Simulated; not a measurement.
# IrRb2F6, PBE with spin-orbit coupling: a self-consistent calculation at fixed positions

Program: an electronic-structure code (development build), plane waves with its own PAW datasets. The cell is a known structure type with other elements put in, at an estimated volume. It was generated, and needn't be a real material.

## Input

Lengths are in Å, energies in eV and positions fractional. Keys for the starting density, mixing and convergence are left out.

```yaml
crystal:
  lattice:
    - [6.243703, 0.0, 0.0]
    - [-3.121852, 5.407209, 0.0]
    - [0.0, 0.0, 5.009686]
  atoms:
    - { symbol: Ir, position: [0.0, 0.0, 0.5] }
    - { symbol: Rb, position: [0.6667, 0.3333, 0.19957] }
    - { symbol: Rb, position: [0.3333, 0.6667, 0.80043] }
    - { symbol: F, position: [0.1497, 0.2995, 0.2862] }
    - { symbol: F, position: [0.7005, 0.8502, 0.2862] }
    - { symbol: F, position: [0.1498, 0.8503, 0.2862] }
    - { symbol: F, position: [0.2995, 0.1497, 0.7138] }
    - { symbol: F, position: [0.8502, 0.7005, 0.7138] }
    - { symbol: F, position: [0.8503, 0.1498, 0.7138] }
kpoints:
  mp_grid: { grid: [4, 4, 4], shift: [0.0, 0.0, 0.0] }
magnetization:
  noncollinear: true
  spin_orbit: true
scf:
  occupations: { method: methfessel_paxton, width: 0.0385 }
hamiltonian:
  pseudopotentials: { kind: paw_fr }
  xc: pbe
basis:
  ecutwfc: 420
```

## Result

- Free energy: -23356.4593 eV per cell, -2595.1621 eV per atom (its zero depends on the PAW datasets)
- Energy extrapolated to zero smearing: -23356.4574 eV per cell
- Valence electrons: 77
- k-points at the start of the run: 24
- Spin: spinor wavefunctions, with every site's spin moment under 0.01 μB

Electrons near each atom are the smooth valence density's integral over a sphere (radii in Å: Ir 1.40, Rb 1.40, F 0.96). The spheres may overlap, only waves up to 11 Å⁻¹ are summed, and the values aren't ionic charges.

| Atom | Electrons |
|---|---|
| Ir 1 | 16.54 |
| Rb 2 | 7.44 |
| Rb 3 | 7.44 |
| F 4 | 6.71 |
| F 5 | 6.71 |
| F 6 | 6.71 |
| F 7 | 6.71 |
| F 8 | 6.71 |
| F 9 | 6.71 |

Long-wave Fourier components of the smooth valence density, as its integral over the cell times exp(-iG·r), in electrons:

| h k l | d, Å | Re | Im |
|---|---|---|---|
| 0 1 0 | 5.407 | 18.6 | 0.00 |
| 1 0 0 | 5.407 | 18.6 | 0.00 |
| 1 -1 0 | 5.407 | 18.6 | 0.00 |
| 0 0 1 | 5.010 | -18.2 | 0.00 |
| 0 1 1 | 3.675 | -16.1 | 0.00 |
| 0 1 -1 | 3.675 | -14.5 | 0.00 |
| 1 0 1 | 3.675 | -14.5 | 0.00 |
| 1 0 -1 | 3.675 | -16.1 | 0.00 |
| 1 -1 1 | 3.675 | -16.1 | 0.00 |
| 1 -1 -1 | 3.675 | -14.5 | 0.00 |
| 1 1 0 | 3.122 | 8.73 | -0.01 |
| 1 -2 0 | 3.122 | 8.73 | -0.01 |
| 2 -1 0 | 3.122 | 8.73 | 0.01 |
| 0 2 0 | 2.704 | -9.56 | 0.00 |

A later search on this cell and these settings reached a state 16 meV per atom lower, so the state above isn't the ground state.
